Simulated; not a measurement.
# CaH2Br2, r2SCANh: a self-consistent calculation at fixed positions

Program: an electronic-structure code (development build), plane waves with its own PAW datasets. The cell is a crystal's, with a point defect. It was generated, and needn't be a real material.

## Input

Lengths are in Å, energies in eV and positions fractional. Keys for the starting density, mixing and convergence are left out.

```yaml
crystal:
  lattice:
    - [3.855288, 0.010413, -0.013646]
    - [0.010413, 3.854165, 0.003453]
    - [-0.027982, 0.00708, 7.901219]
  atoms:
    - { symbol: Ca, position: [0.529679, 0.042291, 0.851327] }
    - { symbol: H, position: [0.984079, 0.003411, 0.001286] }
    - { symbol: H, position: [0.503094, 0.512785, 0.986159] }
    - { symbol: Br, position: [0.995214, 0.499616, 0.67995] }
    - { symbol: Br, position: [0.503121, 0.013543, 0.334958] }
kpoints:
  mp_grid: { grid: [3, 3, 2], shift: [0, 0, 0] }
magnetization:
  spin_polarized: false
scf:
  occupations: { method: fermi_dirac }
hamiltonian:
  pseudopotentials: { kind: paw }
  xc: r2scanh
basis:
  ecutwfc: 500
```

## Result

The hybrid ran on the mesh above. Its free energy and density were then corrected to a 5×5×3 mesh, by adding the change that an r2SCAN run showed between the two meshes.

- Free energy: -7438.5359 eV per cell, -1487.7072 eV per atom (its zero depends on the PAW datasets)
- Valence electrons: 26
- k-points at the start of the run: 10
- Spin: not polarised

Electrons near each atom are the smooth valence density's integral over a sphere (radii in Å: Ca 1.40, H 0.66, Br 1.40). The spheres may overlap, only waves up to 11 Å⁻¹ are summed, and the values aren't ionic charges.

| Atom | Electrons |
|---|---|
| Ca 1 | 8.42 |
| H 2 | 0.54 |
| H 3 | 0.56 |
| Br 4 | 6.09 |
| Br 5 | 5.75 |

Long-wave Fourier components of the smooth valence density, as its integral over the cell times exp(-iG·r), in electrons:

| h k l | d, Å | Re | Im |
|---|---|---|---|
| 0 0 1 | 7.901 | 1.41 | 7.38 |
| 0 0 2 | 3.950 | -5.04 | 7.03 |
| 1 0 0 | 3.855 | -6.37 | 1.55 |
| 0 1 0 | 3.854 | 6.19 | -2.05 |
| 1 0 -1 | 3.474 | -2.37 | -0.65 |
| 0 1 1 | 3.466 | 4.34 | -2.31 |
| 0 1 -1 | 3.462 | 2.18 | 0.81 |
| 1 0 1 | 3.455 | -4.33 | 2.02 |
| 1 0 -2 | 2.769 | 1.97 | 8.68 |
| 0 1 2 | 2.761 | 0.44 | 9.14 |
| 0 1 -2 | 2.756 | -2.49 | -7.99 |
| 1 0 2 | 2.749 | 0.14 | -9.15 |
| 1 1 0 | 2.733 | -8.00 | 2.40 |
| 1 -1 0 | 2.718 | -8.44 | -0.50 |

This state isn't known to be the ground state.
